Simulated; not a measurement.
# GeTe, a composed functional: a self-consistent calculation at fixed positions

Program: an electronic-structure code (development build), plane waves with its own PAW datasets. The cell is strained, with displaced atoms. It was generated, and needn't be a real material.

## Input

Lengths are in Å, energies in eV and positions fractional. Keys for the starting density, mixing and convergence are left out.

```yaml
crystal:
  lattice:
    - [0.013098, 3.085451, 3.100554]
    - [3.042398, 0.040914, 3.072738]
    - [3.106613, 3.121851, -0.023302]
  atoms:
    - { symbol: Ge, position: [0.972786, 0.024966, 0.015084] }
    - { symbol: Te, position: [0.525335, 0.505119, 0.474537] }
kpoints:
  mp_grid: { grid: [5, 5, 5], shift: [0.0, 0.5, 0.0] }
magnetization:
  spin_polarized: false
scf:
  occupations: { method: fermi_dirac }
  lower_state_search: "off"
hamiltonian:
  pseudopotentials: { kind: paw }
  xc: { exchange: r2scan, correlation: pbe }
basis:
  ecutwfc: 500
```

## Result

- Free energy: -11296.5257 eV per cell, -5648.2629 eV per atom (its zero depends on the PAW datasets)
- Energy extrapolated to zero smearing: -11296.5253 eV per cell
- Valence electrons: 30
- k-points at the start of the run: 63
- Spin: not polarised

Electrons near each atom are the smooth valence density's integral over a sphere (radii in Å: Ge 1.40, Te 1.40). The spheres may overlap, only waves up to 11 Å⁻¹ are summed, and the values aren't ionic charges.

| Atom | Electrons |
|---|---|
| Ge 1 | 12.47 |
| Te 2 | 14.04 |

Long-wave Fourier components of the smooth valence density, as the integral over the cell of the density times exp(-iG·r), in electrons:

| h k l | d, Å | Re | Im |
|---|---|---|---|
| 0 0 1 | 3.608 | -0.23 | -2.71 |
| 1 1 1 | 3.572 | -0.32 | -0.51 |
| 1 0 0 | 3.551 | -0.28 | 3.46 |
| 0 1 0 | 3.509 | -0.36 | -1.28 |
| 1 1 0 | 3.098 | 19.2 | -1.71 |
| 1 0 1 | 3.083 | 19.3 | 0.74 |
| 0 1 1 | 3.067 | 18.8 | -1.16 |
| 1 1 2 | 2.202 | 14.4 | -0.48 |
| 1 0 -1 | 2.198 | 13.9 | -0.09 |
| 2 1 1 | 2.187 | 14.3 | -0.58 |
| 0 1 -1 | 2.183 | 14.3 | -1.76 |
| 1 2 1 | 2.162 | 14.1 | -2.23 |
| 1 -1 0 | 2.147 | 13.8 | 1.63 |
| 1 1 -1 | 1.878 | 1.79 | 2.60 |

This state isn't known to be the ground state.
